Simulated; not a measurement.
# Sn3Gd, PBE: a self-consistent calculation at fixed positions

Program: an electronic-structure code (development build), plane waves with its own PAW datasets. The cell is a crystal's, with a point defect. It was generated, and needn't be a real material.

## Input

Lengths are in Å, energies in eV and positions fractional. Keys for the starting density, mixing and convergence are left out.

```yaml
crystal:
  lattice:
    - [4.769116, -0.031266, 0.049646]
    - [-0.031266, 4.819005, -0.025954]
    - [0.049646, -0.025954, 4.730553]
  atoms:
    - { symbol: Sn, position: [0.005376, 0.452703, 0.494556] }
    - { symbol: Sn, position: [0.475964, 0.009419, 0.501485] }
    - { symbol: Gd, position: [0.516163, 0.512627, 0.987806] }
    - { symbol: Sn, position: [0.030371, 0.067359, 0.034349] }
kpoints:
  mp_grid: { grid: [4, 4, 4], shift: [0.5, 0.5, 0.5] }
magnetization:
  spin_polarized: false
scf:
  occupations: { method: fermi_dirac }
  lower_state_search: "off"
hamiltonian:
  pseudopotentials: { kind: paw }
  xc: pbe
basis:
  ecutwfc: 420
```

## Result

- Free energy: -27399.6993 eV per cell, -6849.9248 eV per atom (its zero depends on the PAW datasets)
- Energy extrapolated to zero smearing: -27399.2759 eV per cell
- Valence electrons: 60
- k-points at the start of the run: 32
- Spin: not polarised

Electrons near each atom are the smooth valence density's integral over a sphere (radii in Å: Sn 1.40, Gd 1.40). The spheres may overlap, only waves up to 11 Å⁻¹ are summed, and the values aren't ionic charges.

| Atom | Electrons |
|---|---|
| Sn 1 | 12.25 |
| Sn 2 | 12.21 |
| Gd 3 | 15.85 |
| Sn 4 | 12.26 |

Long-wave Fourier components of the smooth valence density, as its integral over the cell times exp(-iG·r), in electrons:

| h k l | d, Å | Re | Im |
|---|---|---|---|
| 0 1 0 | 4.819 | -3.59 | -7.27 |
| 1 0 0 | 4.768 | -3.10 | -2.66 |
| 0 0 1 | 4.730 | 2.81 | -1.52 |
| 1 -1 0 | 3.411 | 3.01 | 2.85 |
| 0 1 -1 | 3.393 | -2.89 | 2.70 |
| 1 0 1 | 3.393 | -3.37 | -2.02 |
| 1 1 0 | 3.368 | 1.06 | -10.3 |
| 0 1 1 | 3.357 | -4.72 | -1.82 |
| 1 0 -1 | 3.324 | -2.41 | 4.24 |
| 1 -1 1 | 2.797 | 32.3 | -0.05 |
| 1 1 1 | 2.753 | 29.4 | -3.72 |
| 1 -1 -1 | 2.738 | 30.6 | 1.24 |
| 1 1 -1 | 2.734 | 30.9 | -2.89 |
| 0 2 0 | 2.409 | 24.6 | -3.27 |

This state isn't known to be the ground state.
